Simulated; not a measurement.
# Ni4Gd4B8, a composed functional: a self-consistent calculation at fixed positions

Program: an electronic-structure code (development build), plane waves with its own PAW datasets. The cell is a known structure type with other elements put in, then strained and with its atoms displaced. It was generated, and needn't be a real material.

## Input

Lengths are in Å, energies in eV and positions fractional. Keys for the starting density, mixing and convergence are left out.

```yaml
crystal:
  lattice:
    - [6.719, 0.027257, -0.089123]
    - [0.014005, 3.346784, -0.048864]
    - [-0.120547, -0.128629, 9.286518]
  atoms:
    - { symbol: Ni, position: [0.996352, 0.233024, 0.61516] }
    - { symbol: Ni, position: [0.485496, 0.807488, 0.106737] }
    - { symbol: Ni, position: [0.527421, 0.270901, 0.874485] }
    - { symbol: Ni, position: [0.996418, 0.729507, 0.363097] }
    - { symbol: Gd, position: [0.153851, 0.248643, 0.134301] }
    - { symbol: Gd, position: [0.387495, 0.778204, 0.648322] }
    - { symbol: Gd, position: [0.659563, 0.257255, 0.385244] }
    - { symbol: Gd, position: [0.871503, 0.738703, 0.847316] }
    - { symbol: B, position: [0.149249, 0.297012, 0.830107] }
    - { symbol: B, position: [0.358788, 0.70623, 0.347932] }
    - { symbol: B, position: [0.651402, 0.179329, 0.665008] }
    - { symbol: B, position: [0.820071, 0.780482, 0.165796] }
    - { symbol: B, position: [0.249418, 0.262223, 0.412451] }
    - { symbol: B, position: [0.240479, 0.723142, 0.909784] }
    - { symbol: B, position: [0.746255, 0.204676, 0.09842] }
    - { symbol: B, position: [0.75261, 0.732205, 0.609197] }
kpoints:
  mp_grid: { grid: [3, 5, 2], shift: [0.5, 0.0, 0.0] }
magnetization:
  spin_polarized: false
scf:
  occupations: { method: fermi_dirac }
  lower_state_search: "off"
hamiltonian:
  pseudopotentials: { kind: paw }
  xc: { exchange: { slater: 0.19, rpbe: 0.81 }, correlation: lda }
basis:
  ecutwfc: 420
```

## Result

- Free energy: -62114.3949 eV per cell, -3882.1497 eV per atom (its zero depends on the PAW datasets)
- Energy extrapolated to zero smearing: -62113.1730 eV per cell
- Valence electrons: 168
- k-points at the start of the run: 16
- Spin: not polarised

Electrons near each atom are the smooth valence density's integral over a sphere (radii in Å: Ni 1.38, Gd 1.40, B 1.15). The spheres may overlap, only waves up to 11 Å⁻¹ are summed, and the values aren't ionic charges.

| Atom | Electrons |
|---|---|
| Ni 1 | 17.61 |
| Ni 2 | 17.59 |
| Ni 3 | 17.63 |
| Ni 4 | 17.61 |
| Gd 5 | 16.01 |
| Gd 6 | 16.15 |
| Gd 7 | 16.05 |
| Gd 8 | 16.15 |
| B 9 | 2.93 |
| B 10 | 2.79 |
| B 11 | 3.13 |
| B 12 | 2.96 |
| B 13 | 2.73 |
| B 14 | 2.85 |
| B 15 | 2.86 |
| B 16 | 3.00 |

Long-wave Fourier components of the smooth valence density, as its integral over the cell times exp(-iG·r), in electrons:

| h k l | d, Å | Re | Im |
|---|---|---|---|
| 0 0 1 | 9.281 | -0.52 | 3.83 |
| 1 0 0 | 6.717 | -0.69 | 3.98 |
| 1 0 -1 | 5.510 | -15.4 | -0.98 |
| 1 0 1 | 5.375 | -24.5 | -9.02 |
| 0 0 2 | 4.641 | -6.59 | -0.11 |
| 1 0 -2 | 3.865 | 23.0 | -3.02 |
| 1 0 2 | 3.772 | -34.0 | 3.99 |
| 2 0 0 | 3.359 | 39.8 | 0.21 |
| 0 1 0 | 3.346 | 3.67 | -0.79 |
| 2 0 -1 | 3.185 | 21.8 | -8.91 |
| 0 1 -1 | 3.176 | -4.30 | 3.77 |
| 2 0 1 | 3.132 | -22.2 | 4.38 |
| 0 1 1 | 3.119 | 7.81 | 1.71 |
| 0 0 3 | 3.094 | 0.81 | -8.06 |

This state isn't known to be the ground state.
